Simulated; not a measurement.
# OCSNH3, revPBE: a self-consistent calculation at fixed positions

Program: an electronic-structure code (development build), plane waves with its own PAW datasets. The system is an isolated atom, molecule or cluster in a periodic box.

## Input

Lengths are in Å, energies in eV and positions fractional. Keys for the starting density, mixing and convergence are left out.

```yaml
crystal:
  lattice:
    - [10.123472, 0.0, 0.0]
    - [0.0, 10.542586, 0.0]
    - [0.0, 0.0, 11.439943]
  atoms:
    - { symbol: O, position: [0.452423408, 0.377100692, 0.538391023] }
    - { symbol: C, position: [0.542465192, 0.450967136, 0.563582184] }
    - { symbol: S, position: [0.607287247, 0.548673174, 0.456242343] }
    - { symbol: "N", position: [0.452721404, 0.602033812, 0.393178834] }
    - { symbol: H, position: [0.58045162, 0.464957633, 0.652479359] }
    - { symbol: H, position: [0.413880445, 0.525491193, 0.347520641] }
    - { symbol: H, position: [0.392712753, 0.622899308, 0.455145352] }
kpoints:
  mp_grid: { grid: [1, 1, 1], shift: [0.0, 0.0, 0.0] }
magnetization:
  spin_polarized: false
scf:
  occupations: { method: fermi_dirac, width: 0.0195 }
  lower_state_search: "off"
hamiltonian:
  pseudopotentials: { kind: paw }
  xc: revpbe
basis:
  ecutwfc: 420
```

## Result

- Free energy: -2157.0256 eV per cell, -308.1465 eV per atom (its zero depends on the PAW datasets)
- Energy extrapolated to zero smearing: -2157.0256 eV per cell
- Valence electrons: 24
- k-points at the start of the run: 1
- Spin: not polarised

Electrons near each atom are the smooth valence density's integral over a sphere (radii in Å: O 0.95, C 1.06, S 1.32, N 1.02, H 0.66). The spheres may overlap, only waves up to 11 Å⁻¹ are summed, and the values aren't ionic charges.

| Atom | Electrons |
|---|---|
| O 1 | 5.89 |
| C 2 | 4.98 |
| S 3 | 5.73 |
| N 4 | 5.31 |
| H 5 | 0.87 |
| H 6 | 0.93 |
| H 7 | 1.08 |

Long-wave Fourier components of the smooth valence density, as its integral over the cell times exp(-iG·r), in electrons:

| h k l | d, Å | Re | Im |
|---|---|---|---|
| 0 0 1 | 11.440 | -20.5 | -1.99 |
| 0 1 0 | 10.543 | -19.4 | -0.11 |
| 1 0 0 | 10.123 | -20.6 | 0.70 |
| 0 1 1 | 7.753 | 20.7 | 2.27 |
| 0 1 -1 | 7.753 | 12.4 | -0.90 |
| 1 0 1 | 7.581 | 16.9 | 0.74 |
| 1 0 -1 | 7.581 | 18.4 | -2.23 |
| 1 1 0 | 7.302 | 16.0 | -0.72 |
| 1 -1 0 | 7.302 | 17.2 | -1.79 |
| 1 1 1 | 6.155 | -16.3 | -1.54 |
| 1 1 -1 | 6.155 | -10.3 | 1.91 |
| 1 -1 1 | 6.155 | -10.6 | 1.67 |
| 1 -1 -1 | 6.155 | -19.3 | 2.83 |
| 0 0 2 | 5.720 | 12.4 | 2.36 |

This state isn't known to be the ground state.
